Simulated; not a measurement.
# Bi2O4CaBr, r2SCAN: a self-consistent calculation at fixed positions

Program: an electronic-structure code (development build), plane waves with its own PAW datasets. The cell is disordered. It was generated, and needn't be a real material.

## Input

Lengths are in Å, energies in eV and positions fractional. Keys for the starting density, mixing and convergence are left out.

```yaml
crystal:
  lattice:
    - [4.980684, 1.390143, 0.677178]
    - [-0.154434, 4.938729, -0.3827]
    - [0.687073, 0.813482, 6.000287]
  atoms:
    - { symbol: Bi, position: [0.146674, 0.963901, 0.045897] }
    - { symbol: Bi, position: [0.822474, 0.184874, 0.693957] }
    - { symbol: O, position: [0.343576, 0.22647, 0.724192] }
    - { symbol: O, position: [0.522657, 0.684581, 0.737454] }
    - { symbol: O, position: [0.064679, 0.632419, 0.68298] }
    - { symbol: O, position: [0.218039, 0.510897, 0.323862] }
    - { symbol: Ca, position: [0.732119, 0.567799, 0.126195] }
    - { symbol: Br, position: [0.3526, 0.041023, 0.404226] }
kpoints:
  mp_grid: { grid: [4, 4, 3], shift: [0.0, 0.0, 0.0] }
magnetization:
  spin_polarized: false
scf:
  occupations: { method: tetrahedron }
  lower_state_search: "off"
hamiltonian:
  pseudopotentials: { kind: paw }
  xc: r2scan
basis:
  ecutwfc: 500
```

## Result

- Free energy: -31699.6195 eV per cell, -3962.4524 eV per atom (its zero depends on the PAW datasets)
- Valence electrons: 71
- k-points at the start of the run: 26
- Spin: not polarised

Electrons near each atom are the smooth valence density's integral over a sphere (radii in Å: Bi 1.40, O 0.95, Ca 1.40, Br 1.40). The spheres may overlap, only waves up to 11 Å⁻¹ are summed, and the values aren't ionic charges.

| Atom | Electrons |
|---|---|
| Bi 1 | 12.71 |
| Bi 2 | 12.60 |
| O 3 | 5.47 |
| O 4 | 5.38 |
| O 5 | 5.31 |
| O 6 | 5.37 |
| Ca 7 | 8.33 |
| Br 8 | 6.11 |

Long-wave Fourier components of the smooth valence density, as its integral over the cell times exp(-iG·r), in electrons:

| h k l | d, Å | Re | Im |
|---|---|---|---|
| 0 0 1 | 5.866 | 2.52 | 10.4 |
| 1 0 0 | 4.897 | 5.64 | -6.59 |
| 0 1 0 | 4.828 | 2.80 | -1.78 |
| 1 0 1 | 4.376 | -2.94 | 0.42 |
| 1 1 0 | 3.892 | 6.69 | -8.50 |
| 0 1 -1 | 3.743 | -3.38 | 3.38 |
| 0 1 1 | 3.712 | 11.3 | 9.46 |
| 1 1 1 | 3.601 | 2.14 | -6.15 |
| 1 0 -1 | 3.346 | 9.49 | 0.89 |
| 1 -1 0 | 3.113 | 0.32 | -5.40 |
| 1 1 -1 | 2.974 | 8.31 | -15.0 |
| 1 -1 1 | 2.973 | 1.38 | -15.1 |
| 0 0 2 | 2.933 | -12.6 | -13.8 |
| 1 0 2 | 2.876 | 13.6 | -10.6 |

This state isn't known to be the ground state.
